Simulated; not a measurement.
# BrI2NLi6, r2SCAN: a self-consistent calculation at fixed positions

Program: an electronic-structure code (development build), plane waves with its own PAW datasets. The cell is a slab in vacuum. It was generated, and needn't be a real material.

## Input

Lengths are in Å, energies in eV and positions fractional. Keys for the starting density, mixing and convergence are left out.

```yaml
crystal:
  lattice:
    - [6.326594, 0.0, 0.0]
    - [-3.091417, 5.586912, 0.0]
    - [0.0, 0.0, 15.620842]
  atoms:
    - { symbol: Br, position: [0.045339, 0.967702, 0.047692] }
    - { symbol: I, position: [0.060348, 0.970401, 0.309415] }
    - { symbol: I, position: [0.388232, 0.628819, 0.131799] }
    - { symbol: "N", position: [0.708781, 0.28259, 0.218339] }
    - { symbol: Li, position: [0.601681, 0.408246, 0.284197] }
    - { symbol: Li, position: [0.58915, 0.044116, 0.286097] }
    - { symbol: Li, position: [0.857845, 0.17797, 0.152125] }
    - { symbol: Li, position: [0.834989, 0.532901, 0.158481] }
    - { symbol: Li, position: [0.980633, 0.416775, 0.287668] }
    - { symbol: Li, position: [0.457059, 0.163573, 0.156937] }
kpoints:
  mp_grid: { grid: [3, 3, 1], shift: [0.5, 0.0, 0.0] }
magnetization:
  spin_polarized: false
scf:
  occupations: { method: fermi_dirac, width: 0.051 }
  lower_state_search: "off"
hamiltonian:
  pseudopotentials: { kind: paw }
  xc: r2scan
basis:
  ecutwfc: 500
```

## Result

- Free energy: -19472.0416 eV per cell, -1947.2042 eV per atom (its zero depends on the PAW datasets)
- Energy extrapolated to zero smearing: -19472.0416 eV per cell
- Valence electrons: 64
- k-points at the start of the run: 5
- Spin: not polarised

Electrons near each atom are the smooth valence density's integral over a sphere (radii in Å: Br 1.40, I 1.40, N 1.02, Li 1.40). The spheres may overlap, only waves up to 11 Å⁻¹ are summed, and the values aren't ionic charges.

| Atom | Electrons |
|---|---|
| Br 1 | 6.08 |
| I 2 | 15.11 |
| I 3 | 15.09 |
| N 4 | 5.16 |
| Li 5 | 3.69 |
| Li 6 | 3.45 |
| Li 7 | 3.37 |
| Li 8 | 3.52 |
| Li 9 | 3.03 |
| Li 10 | 3.48 |

Long-wave Fourier components of the smooth valence density, as its integral over the cell times exp(-iG·r), in electrons:

| h k l | d, Å | Re | Im |
|---|---|---|---|
| 0 0 1 | 15.621 | 15.9 | -50.3 |
| 0 0 2 | 7.810 | -22.4 | -14.5 |
| 0 1 0 | 5.587 | 7.07 | 2.58 |
| 1 0 0 | 5.536 | 5.46 | -5.24 |
| 1 -1 0 | 5.475 | 7.56 | -1.27 |
| 0 1 1 | 5.261 | -6.87 | 0.08 |
| 0 1 -1 | 5.261 | -6.00 | 9.37 |
| 1 0 1 | 5.218 | -8.71 | -7.07 |
| 1 0 -1 | 5.218 | -4.97 | -0.22 |
| 0 0 3 | 5.207 | -0.61 | 1.77 |
| 1 -1 1 | 5.167 | -2.82 | 4.97 |
| 1 -1 -1 | 5.167 | 1.63 | 11.7 |
| 0 1 2 | 4.544 | 2.52 | 21.6 |
| 0 1 -2 | 4.544 | -7.04 | -8.65 |

This state isn't known to be the ground state.
